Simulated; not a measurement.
# Rh3LaB2, PBE: a self-consistent calculation at fixed positions

Program: an electronic-structure code (development build), plane waves with its own PAW datasets. The cell is disordered. It was generated, and needn't be a real material.

## Input

Lengths are in Å, energies in eV and positions fractional. Keys for the starting density, mixing and convergence are left out.

```yaml
crystal:
  lattice:
    - [3.794192, 0.370695, 0.297867]
    - [0.350975, 4.671312, 0.184802]
    - [0.320728, 0.257919, 4.966997]
  atoms:
    - { symbol: Rh, position: [0.6654, 0.116586, 0.111572] }
    - { symbol: Rh, position: [0.763319, 0.547041, 0.360154] }
    - { symbol: Rh, position: [0.061895, 0.991152, 0.468656] }
    - { symbol: La, position: [0.314, 0.687761, 0.943054] }
    - { symbol: B, position: [0.274196, 0.381083, 0.484929] }
    - { symbol: B, position: [0.621005, 0.249972, 0.694976] }
kpoints:
  mp_grid: { grid: [5, 4, 4], shift: [0.5, 0.5, 0.0] }
magnetization:
  spin_polarized: false
scf:
  occupations: { method: fermi_dirac }
  lower_state_search: "off"
hamiltonian:
  pseudopotentials: { kind: paw }
  xc: pbe
basis:
  ecutwfc: 420
```

## Result

- Free energy: -25770.7925 eV per cell, -4295.1321 eV per atom (its zero depends on the PAW datasets)
- Energy extrapolated to zero smearing: -25770.7191 eV per cell
- Valence electrons: 68
- k-points at the start of the run: 40
- Spin: not polarised

Electrons near each atom are the smooth valence density's integral over a sphere (radii in Å: Rh 1.40, La 1.40, B 1.15). The spheres may overlap, only waves up to 11 Å⁻¹ are summed, and the values aren't ionic charges.

| Atom | Electrons |
|---|---|
| Rh 1 | 16.52 |
| Rh 2 | 16.72 |
| Rh 3 | 16.54 |
| La 4 | 8.50 |
| B 5 | 3.01 |
| B 6 | 3.03 |

Long-wave Fourier components of the smooth valence density, as its integral over the cell times exp(-iG·r), in electrons:

| h k l | d, Å | Re | Im |
|---|---|---|---|
| 0 0 1 | 4.917 | -8.21 | -18.3 |
| 0 1 0 | 4.605 | 6.66 | -1.71 |
| 1 0 0 | 3.732 | 2.47 | 12.8 |
| 0 1 1 | 3.489 | -0.69 | -2.76 |
| 0 1 -1 | 3.247 | 4.13 | -3.33 |
| 1 0 1 | 3.183 | -1.89 | 0.97 |
| 1 1 0 | 3.162 | 13.3 | -0.80 |
| 1 1 1 | 2.880 | -3.95 | 17.7 |
| 1 0 -1 | 2.800 | -27.3 | 2.31 |
| 1 -1 0 | 2.693 | -0.56 | -8.49 |
| 1 1 -1 | 2.483 | 0.02 | 12.4 |
| 0 0 2 | 2.459 | 10.2 | 4.58 |
| 1 -1 1 | 2.417 | -22.8 | 13.5 |
| 1 -1 -1 | 2.311 | -11.0 | 10.4 |

This state isn't known to be the ground state.
